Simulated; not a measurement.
# Ge, a composed functional: a self-consistent calculation at fixed positions

Program: an electronic-structure code (development build), plane waves with its own PAW datasets. The system is an isolated atom, molecule or cluster in a periodic box.

## Input

Lengths are in Å, energies in eV and positions fractional. Keys for the starting density, mixing and convergence are left out.

```yaml
crystal:
  lattice:
    - [8.814982, 0.0, 0.0]
    - [0.0, 11.239045, 0.0]
    - [0.0, 0.0, 9.666224]
  atoms:
    - { symbol: Ge, position: [0.250707, 0.412313, 0.724043] }
kpoints:
  mp_grid: { grid: [1, 1, 1], shift: [0.0, 0.0, 0.0] }
magnetization:
  spin_polarized: false
scf:
  occupations: { method: fermi_dirac }
  lower_state_search: "off"
hamiltonian:
  pseudopotentials: { kind: paw }
  xc: { exchange: r2scan, correlation: pbe }
basis:
  ecutwfc: 500
```

## Result

- Free energy: -4297.2373 eV per cell, -4297.2373 eV per atom (its zero depends on the PAW datasets)
- Energy extrapolated to zero smearing: -4297.0468 eV per cell
- Valence electrons: 14
- k-points at the start of the run: 1
- Spin: not polarised

Electrons near each atom are the smooth valence density's integral over a sphere (radii in Å: Ge 1.40). The spheres may overlap, only waves up to 11 Å⁻¹ are summed, and the values aren't ionic charges.

| Atom | Electrons |
|---|---|
| Ge 1 | 12.31 |

Long-wave Fourier components of the smooth valence density, as its integral over the cell times exp(-iG·r), in electrons:

| h k l | d, Å | Re | Im |
|---|---|---|---|
| 0 1 0 | 11.239 | -11.5 | -7.06 |
| 0 0 1 | 9.666 | -2.16 | 13.1 |
| 1 0 0 | 8.815 | -0.06 | -13.2 |
| 0 1 1 | 7.329 | 8.42 | -9.72 |
| 0 1 -1 | 7.329 | -4.86 | 11.9 |
| 1 1 0 | 6.936 | -6.64 | 10.9 |
| 1 -1 0 | 6.936 | 6.73 | 10.8 |
| 1 0 1 | 6.513 | 12.5 | 1.99 |
| 1 0 -1 | 6.513 | -12.4 | 2.11 |
| 1 1 1 | 5.635 | -9.28 | -7.97 |
| 1 1 -1 | 5.635 | 11.3 | 4.58 |
| 1 -1 1 | 5.635 | -11.3 | 4.68 |
| 1 -1 -1 | 5.635 | 9.21 | -8.05 |
| 0 2 0 | 5.620 | 5.51 | 10.9 |

This state isn't known to be the ground state.
